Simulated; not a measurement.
# CuO6TeBa2, r2SCAN: a self-consistent calculation at fixed positions

Program: an electronic-structure code (development build), plane waves with its own PAW datasets. The cell is strained, with displaced atoms. It was generated, and needn't be a real material.

## Input

Lengths are in Å, energies in eV and positions fractional. Keys for the starting density, mixing and convergence are left out.

```yaml
crystal:
  lattice:
    - [-0.00159, 5.554665, -0.00758]
    - [5.522537, -0.00159, 0.008369]
    - [2.754004, 2.782396, -4.260853]
  atoms:
    - { symbol: Cu, position: [0.999633, 0.000409, 0.005396] }
    - { symbol: O, position: [0.249315, 0.249777, 0.997448] }
    - { symbol: O, position: [0.261509, 0.750397, 1.8e-05] }
    - { symbol: O, position: [0.767759, 0.730986, 0.988243] }
    - { symbol: O, position: [0.747365, 0.235363, 0.010749] }
    - { symbol: Te, position: [0.502005, 0.515406, 0.980733] }
    - { symbol: O, position: [0.269212, 0.280702, 0.447163] }
    - { symbol: O, position: [0.706891, 0.726134, 0.574504] }
    - { symbol: Ba, position: [0.744815, 0.233284, 0.518612] }
    - { symbol: Ba, position: [0.256234, 0.768035, 0.501977] }
kpoints:
  mp_grid: { grid: [4, 4, 4], shift: [0.5, 0.0, 0.0] }
magnetization:
  spin_polarized: false
scf:
  occupations: { method: cold, width: 0.2219 }
  lower_state_search: "off"
hamiltonian:
  pseudopotentials: { kind: paw }
  xc: r2scan
basis:
  ecutwfc: 500
```

## Result

- Free energy: -28969.6546 eV per cell, -2896.9655 eV per atom (its zero depends on the PAW datasets)
- Energy extrapolated to zero smearing: -28969.6504 eV per cell
- Valence electrons: 91
- k-points at the start of the run: 32
- Spin: not polarised

Electrons near each atom are the smooth valence density's integral over a sphere (radii in Å: Cu 1.40, O 0.95, Te 1.40, Ba 1.40). The spheres may overlap, only waves up to 11 Å⁻¹ are summed, and the values aren't ionic charges.

| Atom | Electrons |
|---|---|
| Cu 1 | 18.88 |
| O 2 | 5.78 |
| O 3 | 5.84 |
| O 4 | 5.79 |
| O 5 | 5.73 |
| Te 6 | 15.64 |
| O 7 | 5.74 |
| O 8 | 5.95 |
| Ba 9 | 7.43 |
| Ba 10 | 7.44 |

Long-wave Fourier components of the smooth valence density, as its integral over the cell times exp(-iG·r), in electrons:

| h k l | d, Å | Re | Im |
|---|---|---|---|
| 1 0 1 | 4.659 | 2.42 | -1.75 |
| 1 0 0 | 4.648 | 2.17 | -0.02 |
| 0 1 0 | 4.641 | 3.97 | 1.08 |
| 0 1 1 | 4.628 | 0.62 | -0.69 |
| 0 0 1 | 4.261 | 27.9 | 2.34 |
| 1 -1 0 | 3.917 | 26.8 | 1.58 |
| 1 1 1 | 3.915 | 27.0 | -0.54 |
| 1 -1 1 | 2.890 | 20.8 | 1.10 |
| 1 1 0 | 2.883 | 20.9 | -1.37 |
| 1 1 2 | 2.883 | 21.2 | -1.30 |
| 1 -1 -1 | 2.878 | 21.1 | -1.72 |
| 2 0 1 | 2.777 | 19.8 | 2.03 |
| 0 2 1 | 2.761 | 19.7 | -4.43 |
| 1 0 2 | 2.532 | 10.7 | -3.00 |

This state isn't known to be the ground state.
